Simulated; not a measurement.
# Ru2Al2, PBE: a self-consistent calculation at fixed positions

Program: an electronic-structure code (development build), plane waves with its own PAW datasets. The cell is strained, with displaced atoms. It was generated, and needn't be a real material.

## Input

Lengths are in Å, energies in eV and positions fractional. Keys for the starting density, mixing and convergence are left out.

```yaml
crystal:
  lattice:
    - [5.831979, 0.002315, 0.04199]
    - [0.001157, 3.000988, 0.020425]
    - [0.020995, 0.020425, 3.018528]
  atoms:
    - { symbol: Ru, position: [0.239915, 0.47613, 0.518234] }
    - { symbol: Ru, position: [0.77361, 0.511308, 0.540012] }
    - { symbol: Al, position: [0.011605, 0.015201, 0.049348] }
    - { symbol: Al, position: [0.492403, 0.973799, 0.981497] }
kpoints:
  mp_grid: { grid: [3, 6, 6], shift: [0.0, 0.5, 0.0] }
magnetization:
  spin_polarized: false
scf:
  occupations: { method: fermi_dirac }
  lower_state_search: "off"
hamiltonian:
  pseudopotentials: { kind: paw }
  xc: pbe
basis:
  ecutwfc: 420
```

## Result

- Free energy: -12834.5277 eV per cell, -3208.6319 eV per atom (its zero depends on the PAW datasets)
- Energy extrapolated to zero smearing: -12834.4645 eV per cell
- Valence electrons: 38
- k-points at the start of the run: 54
- Spin: not polarised

Electrons near each atom are the smooth valence density's integral over a sphere (radii in Å: Ru 1.40, Al 1.40). The spheres may overlap, only waves up to 11 Å⁻¹ are summed, and the values aren't ionic charges.

| Atom | Electrons |
|---|---|
| Ru 1 | 15.54 |
| Ru 2 | 15.40 |
| Al 3 | 2.94 |
| Al 4 | 2.57 |

Long-wave Fourier components of the smooth valence density, as its integral over the cell times exp(-iG·r), in electrons:

| h k l | d, Å | Re | Im |
|---|---|---|---|
| 1 0 0 | 5.832 | 2.95 | -0.37 |
| 0 0 1 | 3.018 | -18.0 | 3.45 |
| 0 1 0 | 3.001 | -18.2 | -0.73 |
| 2 0 0 | 2.916 | -17.4 | 1.55 |
| 1 0 1 | 2.696 | -2.95 | 0.49 |
| 1 1 0 | 2.669 | -3.71 | -0.12 |
| 1 -1 0 | 2.667 | 0.11 | 0.05 |
| 1 0 -1 | 2.665 | -0.62 | 0.04 |
| 0 1 1 | 2.143 | 12.4 | -1.80 |
| 0 1 -1 | 2.114 | 12.1 | 2.74 |
| 2 0 1 | 2.112 | 11.4 | -3.16 |
| 2 1 0 | 2.092 | 11.5 | -0.54 |
| 2 -1 0 | 2.091 | 12.0 | -1.51 |
| 2 0 -1 | 2.082 | 11.8 | 1.17 |

This state isn't known to be the ground state.
